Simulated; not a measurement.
# F2Cd, HSE06: a self-consistent calculation at fixed positions

Program: an electronic-structure code (development build), plane waves with its own PAW datasets. The cell is a crystal's, with a point defect. It was generated, and needn't be a real material.

## Input

Lengths are in Å, energies in eV and positions fractional. Keys for the starting density, mixing and convergence are left out.

```yaml
crystal:
  lattice:
    - [-0.011111, 2.798532, 2.774715]
    - [2.692331, 0.027875, 2.735729]
    - [2.722394, 2.789609, -0.002188]
  atoms:
    - { symbol: F, position: [0.915329, 0.005654, 0.010579] }
    - { symbol: F, position: [0.228037, 0.261751, 0.254733] }
    - { symbol: Cd, position: [0.729105, 0.681977, 0.770172] }
kpoints:
  mp_grid: { grid: [3, 4, 3], shift: [0, 0, 0] }
magnetization:
  spin_polarized: false
scf:
  occupations: { method: fermi_dirac }
hamiltonian:
  pseudopotentials: { kind: paw }
  xc: hse06
basis:
  ecutwfc: 420
```

## Result

The hybrid ran on the mesh above. Its free energy and density were then corrected to a 6×6×6 mesh, by adding the change that a PBE run showed between the two meshes.

- Free energy: -9873.7676 eV per cell, -3291.2559 eV per atom (its zero depends on the PAW datasets)
- Valence electrons: 34
- k-points at the start of the run: 19
- Spin: not polarised

Electrons near each atom are the smooth valence density's integral over a sphere (radii in Å: F 0.96, Cd 1.40). The spheres may overlap, only waves up to 11 Å⁻¹ are summed, and the values aren't ionic charges.

| Atom | Electrons |
|---|---|
| F 1 | 6.74 |
| F 2 | 6.70 |
| Cd 3 | 18.35 |

Long-wave Fourier components of the smooth valence density, as its integral over the cell times exp(-iG·r), in electrons:

| h k l | d, Å | Re | Im |
|---|---|---|---|
| 1 0 0 | 3.197 | 3.95 | 11.0 |
| 0 0 1 | 3.184 | 7.32 | 7.68 |
| 1 1 1 | 3.180 | 10.8 | -4.50 |
| 0 1 0 | 3.137 | -0.45 | 6.66 |
| 1 0 1 | 2.780 | -13.4 | 1.74 |
| 1 1 0 | 2.756 | -11.4 | -4.58 |
| 0 1 1 | 2.713 | -12.0 | -3.70 |
| 2 1 1 | 1.970 | 13.9 | 8.81 |
| 1 1 2 | 1.948 | 16.1 | 4.12 |
| 1 0 -1 | 1.948 | 15.8 | 5.15 |
| 0 1 -1 | 1.944 | 15.4 | 4.72 |
| 1 -1 0 | 1.935 | 15.6 | 0.25 |
| 1 2 1 | 1.919 | 13.1 | 8.07 |
| 2 1 2 | 1.678 | -0.66 | 5.99 |

This state isn't known to be the ground state.
